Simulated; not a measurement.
# In2Li2O4CaSn3, a composed functional: a self-consistent calculation at fixed positions

Program: an electronic-structure code (development build), plane waves with its own PAW datasets. The cell is a stack of two films. It was generated, and needn't be a real material.

## Input

Lengths are in Å, energies in eV and positions fractional. Keys for the starting density, mixing and convergence are left out.

```yaml
crystal:
  lattice:
    - [4.610855, -0.006558, 0.006767]
    - [-0.006558, 4.596093, -0.00943]
    - [0.014862, -0.020713, 10.103503]
  atoms:
    - { symbol: In, position: [0.446059, 0.205681, 0.318607] }
    - { symbol: In, position: [0.409173, 0.710003, 0.100606] }
    - { symbol: Li, position: [0.92869, 0.694876, 0.326295] }
    - { symbol: Li, position: [0.900287, 0.204249, 0.110788] }
    - { symbol: O, position: [0.420725, 0.220799, 0.100421] }
    - { symbol: O, position: [0.920242, 0.172275, 0.321509] }
    - { symbol: O, position: [0.432717, 0.693042, 0.330759] }
    - { symbol: O, position: [0.926428, 0.703332, 0.111434] }
    - { symbol: Ca, position: [0.153447, 0.784412, 0.600861] }
    - { symbol: Sn, position: [0.621125, 0.806251, 0.871058] }
    - { symbol: Sn, position: [0.632277, 0.280195, 0.599243] }
    - { symbol: Sn, position: [0.11588, 0.276701, 0.850669] }
kpoints:
  mp_grid: { grid: [4, 4, 2], shift: [0.0, 0.0, 0.0] }
magnetization:
  spin_polarized: false
scf:
  occupations: { method: methfessel_paxton, width: 0.0299 }
  lower_state_search: "off"
hamiltonian:
  pseudopotentials: { kind: paw }
  xc: { exchange: b88, correlation: pbe }
basis:
  ecutwfc: 420
```

## Result

- Free energy: -33874.5214 eV per cell, -2822.8768 eV per atom (its zero depends on the PAW datasets)
- Energy extrapolated to zero smearing: -33874.5212 eV per cell
- Valence electrons: 108
- k-points at the start of the run: 20
- Spin: not polarised

Electrons near each atom are the smooth valence density's integral over a sphere (radii in Å: In 1.40, Li 1.40, O 0.95, Ca 1.40, Sn 1.40). The spheres may overlap, only waves up to 11 Å⁻¹ are summed, and the values aren't ionic charges.

| Atom | Electrons |
|---|---|
| In 1 | 11.44 |
| In 2 | 11.51 |
| Li 3 | 2.80 |
| Li 4 | 2.88 |
| O 5 | 5.59 |
| O 6 | 5.54 |
| O 7 | 5.56 |
| O 8 | 5.55 |
| Ca 9 | 8.40 |
| Sn 10 | 12.21 |
| Sn 11 | 12.21 |
| Sn 12 | 12.12 |

Long-wave Fourier components of the smooth valence density, as its integral over the cell times exp(-iG·r), in electrons:

| h k l | d, Å | Re | Im |
|---|---|---|---|
| 0 0 1 | 10.103 | 8.15 | -6.96 |
| 0 0 2 | 5.052 | -6.44 | -0.30 |
| 1 0 0 | 4.611 | -16.6 | -3.82 |
| 0 1 0 | 4.596 | 1.69 | -3.73 |
| 1 0 1 | 4.199 | -4.46 | 5.39 |
| 1 0 -1 | 4.190 | 4.27 | -11.8 |
| 0 1 -1 | 4.190 | -1.93 | 11.4 |
| 0 1 1 | 4.177 | -0.01 | 11.4 |
| 1 0 2 | 3.410 | -2.31 | 3.68 |
| 0 1 -2 | 3.406 | -9.13 | 1.49 |
| 1 0 -2 | 3.401 | -0.54 | -0.76 |
| 0 1 2 | 3.393 | 5.22 | 12.5 |
| 0 0 3 | 3.368 | 1.45 | 8.54 |
| 1 -1 0 | 3.260 | -1.73 | 3.92 |

This state isn't known to be the ground state.
